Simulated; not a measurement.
# Cl6Pt2, r2SCAN: a self-consistent calculation at fixed positions

Program: an electronic-structure code (development build), plane waves with its own PAW datasets. The cell is a known structure type with other elements put in, at an estimated volume. It was generated, and needn't be a real material.

## Input

Lengths are in Å, energies in eV and positions fractional. Keys for the starting density, mixing and convergence are left out.

```yaml
crystal:
  lattice:
    - [2.977345, 5.154059, 0.0]
    - [2.977345, -5.154059, 0.0]
    - [1.984633, 0.0, -5.699078]
  atoms:
    - { symbol: Cl, position: [0.226, 0.226, 0.781] }
    - { symbol: Cl, position: [0.774, 0.774, 0.219] }
    - { symbol: Cl, position: [0.425, 0.075, 0.219] }
    - { symbol: Cl, position: [0.925, 0.575, 0.781] }
    - { symbol: Cl, position: [0.575, 0.925, 0.781] }
    - { symbol: Cl, position: [0.075, 0.425, 0.219] }
    - { symbol: Pt, position: [0.167, 0.833, 0.0] }
    - { symbol: Pt, position: [0.833, 0.167, 0.0] }
kpoints:
  mp_grid: { grid: [4, 4, 3], shift: [0.0, 0.0, 0.0] }
magnetization:
  spin_polarized: false
scf:
  occupations: { method: fermi_dirac }
  lower_state_search: "off"
hamiltonian:
  pseudopotentials: { kind: paw }
  xc: r2scan
basis:
  ecutwfc: 500
```

## Result

- Free energy: -31577.4784 eV per cell, -3947.1848 eV per atom (its zero depends on the PAW datasets)
- Energy extrapolated to zero smearing: -31577.3186 eV per cell
- Valence electrons: 78
- k-points at the start of the run: 17
- Spin: not polarised

Electrons near each atom are the smooth valence density's integral over a sphere (radii in Å: Cl 1.28, Pt 1.40). The spheres may overlap, only waves up to 11 Å⁻¹ are summed, and the values aren't ionic charges.

| Atom | Electrons |
|---|---|
| Cl 1 | 6.36 |
| Cl 2 | 6.36 |
| Cl 3 | 6.37 |
| Cl 4 | 6.37 |
| Cl 5 | 6.37 |
| Cl 6 | 6.37 |
| Pt 7 | 17.38 |
| Pt 8 | 17.38 |

Long-wave Fourier components of the smooth valence density, as the integral over the cell of the density times exp(-iG·r), in electrons:

| h k l | d, Å | Re | Im |
|---|---|---|---|
| 0 0 1 | 5.699 | 37.3 | 0.00 |
| 1 -1 0 | 5.154 | -16.8 | 0.00 |
| 0 1 0 | 4.937 | 16.1 | 0.00 |
| 1 0 0 | 4.937 | 16.1 | 0.00 |
| 0 1 1 | 4.415 | 14.9 | 0.00 |
| 1 0 1 | 4.415 | 14.9 | 0.00 |
| 1 -1 1 | 3.823 | -13.2 | 0.00 |
| 1 -1 -1 | 3.823 | -13.2 | 0.00 |
| 0 1 -1 | 3.291 | 11.1 | 0.00 |
| 1 0 -1 | 3.291 | 11.1 | 0.00 |
| 1 1 1 | 2.933 | 19.3 | 0.00 |
| 1 -2 0 | 2.932 | -20.1 | 0.00 |
| 2 -1 0 | 2.932 | -20.1 | 0.00 |
| 0 1 2 | 2.850 | 9.49 | 0.00 |

This state isn't known to be the ground state.
